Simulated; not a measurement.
# Sb3Ti2Cu, PBE0: a self-consistent calculation at fixed positions

Program: an electronic-structure code (development build), plane waves with its own PAW datasets. The cell is strained, with displaced atoms. It was generated, and needn't be a real material.

## Input

Lengths are in Å, energies in eV and positions fractional. Keys for the starting density, mixing and convergence are left out.

```yaml
crystal:
  lattice:
    - [3.83302, 0.079501, 0.007735]
    - [0.079501, 4.087377, 0.057234]
    - [0.017041, 0.126093, 9.064319]
  atoms:
    - { symbol: Sb, position: [0.001333, 0.487323, 0.396055] }
    - { symbol: Sb, position: [0.475019, 0.975621, 0.63633] }
    - { symbol: Ti, position: [0.006337, 0.489601, 0.740915] }
    - { symbol: Ti, position: [0.521956, 0.009824, 0.279762] }
    - { symbol: Sb, position: [0.481098, 0.476781, 0.004751] }
    - { symbol: Cu, position: [0.011366, 0.045391, 0.991993] }
kpoints:
  mp_grid: { grid: [3, 3, 1], shift: [0, 0, 0] }
magnetization:
  spin_polarized: false
scf:
  occupations: { method: fermi_dirac }
hamiltonian:
  pseudopotentials: { kind: paw }
  xc: pbe0
basis:
  ecutwfc: 420
```

## Result

The hybrid ran on the mesh above. Its free energy and density were then corrected to a 5×5×2 mesh, by adding the change that a PBE run showed between the two meshes.

- Free energy: -31087.1215 eV per cell, -5181.1869 eV per atom (its zero depends on the PAW datasets)
- Valence electrons: 88
- k-points at the start of the run: 5
- Spin: not polarised

Electrons near each atom are the smooth valence density's integral over a sphere (radii in Å: Sb 1.40, Ti 1.40, Cu 1.40). The spheres may overlap, only waves up to 11 Å⁻¹ are summed, and the values aren't ionic charges.

| Atom | Electrons |
|---|---|
| Sb 1 | 13.06 |
| Sb 2 | 13.08 |
| Ti 3 | 10.53 |
| Ti 4 | 10.44 |
| Sb 5 | 13.12 |
| Cu 6 | 18.42 |

Long-wave Fourier components of the smooth valence density, as its integral over the cell times exp(-iG·r), in electrons:

| h k l | d, Å | Re | Im |
|---|---|---|---|
| 0 0 1 | 9.062 | 9.31 | 2.76 |
| 0 0 2 | 4.531 | 11.7 | 3.06 |
| 0 1 0 | 4.084 | 4.63 | -6.53 |
| 1 0 0 | 3.831 | 5.64 | -3.33 |
| 0 1 1 | 3.762 | 3.84 | -7.58 |
| 0 1 -1 | 3.685 | 6.86 | -4.93 |
| 1 0 1 | 3.532 | 7.70 | 1.95 |
| 1 0 -1 | 3.525 | 2.50 | -4.74 |
| 0 1 2 | 3.076 | 4.61 | -17.0 |
| 0 0 3 | 3.021 | 39.4 | -3.05 |
| 0 1 -2 | 2.992 | -0.32 | 6.85 |
| 1 0 2 | 2.930 | 7.07 | 13.0 |
| 1 0 -2 | 2.921 | 10.4 | -17.9 |
| 1 1 0 | 2.852 | -8.53 | -4.73 |

This state isn't known to be the ground state.
